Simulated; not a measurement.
# SrO6GeTe, r2SCAN: a self-consistent calculation at fixed positions

Program: an electronic-structure code (development build), plane waves with its own PAW datasets. The cell is a slab in vacuum. It was generated, and needn't be a real material.

## Input

Lengths are in Å, energies in eV and positions fractional. Keys for the starting density, mixing and convergence are left out.

```yaml
crystal:
  lattice:
    - [5.423693, 0.0, 0.0]
    - [0.008968, -5.146674, 0.0]
    - [0.0, 0.0, 20.4091802]
  atoms:
    - { symbol: Sr, position: [0.996849, 0.217786, 0.50570701] }
    - { symbol: O, position: [0.364541, 0.058733, 0.58352075] }
    - { symbol: O, position: [0.313719, 0.609982, 0.5147456] }
    - { symbol: O, position: [0.321832, 0.039467, 0.4269294] }
    - { symbol: O, position: [0.723692, 0.908741, 0.50592963] }
    - { symbol: O, position: [0.707985, 0.429207, 0.41647925] }
    - { symbol: O, position: [0.720005, 0.4043, 0.58294601] }
    - { symbol: Ge, position: [0.500973, 0.738554, 0.4384686] }
    - { symbol: Te, position: [0.509276, 0.739202, 0.57930332] }
kpoints:
  mp_grid: { grid: [4, 4, 1], shift: [0.0, 0.0, 0.0] }
magnetization:
  spin_polarized: false
scf:
  occupations: { method: fermi_dirac, width: 0.0178 }
  lower_state_search: "off"
hamiltonian:
  pseudopotentials: { kind: paw }
  xc: r2scan
efield:
  axis: 3
  dipole_correction: true
basis:
  ecutwfc: 500
```

## Result

- Free energy: -18256.7734 eV per cell, -2028.5304 eV per atom (its zero depends on the PAW datasets)
- Energy extrapolated to zero smearing: -18256.7661 eV per cell
- Valence electrons: 76
- k-points at the start of the run: 10
- Spin: not polarised

Electrons near each atom are the smooth valence density's integral over a sphere (radii in Å: Sr 1.40, O 0.95, Ge 1.40, Te 1.40). The spheres may overlap, only waves up to 11 Å⁻¹ are summed, and the values aren't ionic charges.

| Atom | Electrons |
|---|---|
| Sr 1 | 8.11 |
| O 2 | 5.65 |
| O 3 | 5.83 |
| O 4 | 5.51 |
| O 5 | 5.71 |
| O 6 | 5.41 |
| O 7 | 5.50 |
| Ge 8 | 13.28 |
| Te 9 | 14.79 |

Long-wave Fourier components of the smooth valence density, as its integral over the cell times exp(-iG·r), in electrons:

| h k l | d, Å | Re | Im |
|---|---|---|---|
| 0 0 1 | 20.409 | -69.2 | 3.70 |
| 0 0 2 | 10.205 | 50.8 | -5.81 |
| 0 0 3 | 6.803 | -26.5 | 5.52 |
| 1 0 0 | 5.424 | -29.1 | 3.06 |
| 1 0 1 | 5.242 | 25.1 | -4.72 |
| 1 0 -1 | 5.242 | 25.6 | -0.45 |
| 0 1 0 | 5.147 | 1.13 | 14.6 |
| 0 0 4 | 5.102 | 3.19 | -3.14 |
| 0 1 1 | 4.990 | -2.28 | -13.2 |
| 0 1 -1 | 4.990 | -0.38 | -13.5 |
| 1 0 2 | 4.789 | -15.0 | 4.40 |
| 1 0 -2 | 4.789 | -15.9 | -1.72 |
| 0 1 2 | 4.595 | 3.05 | 9.76 |
| 0 1 -2 | 4.595 | 0.58 | 9.98 |

This state isn't known to be the ground state.
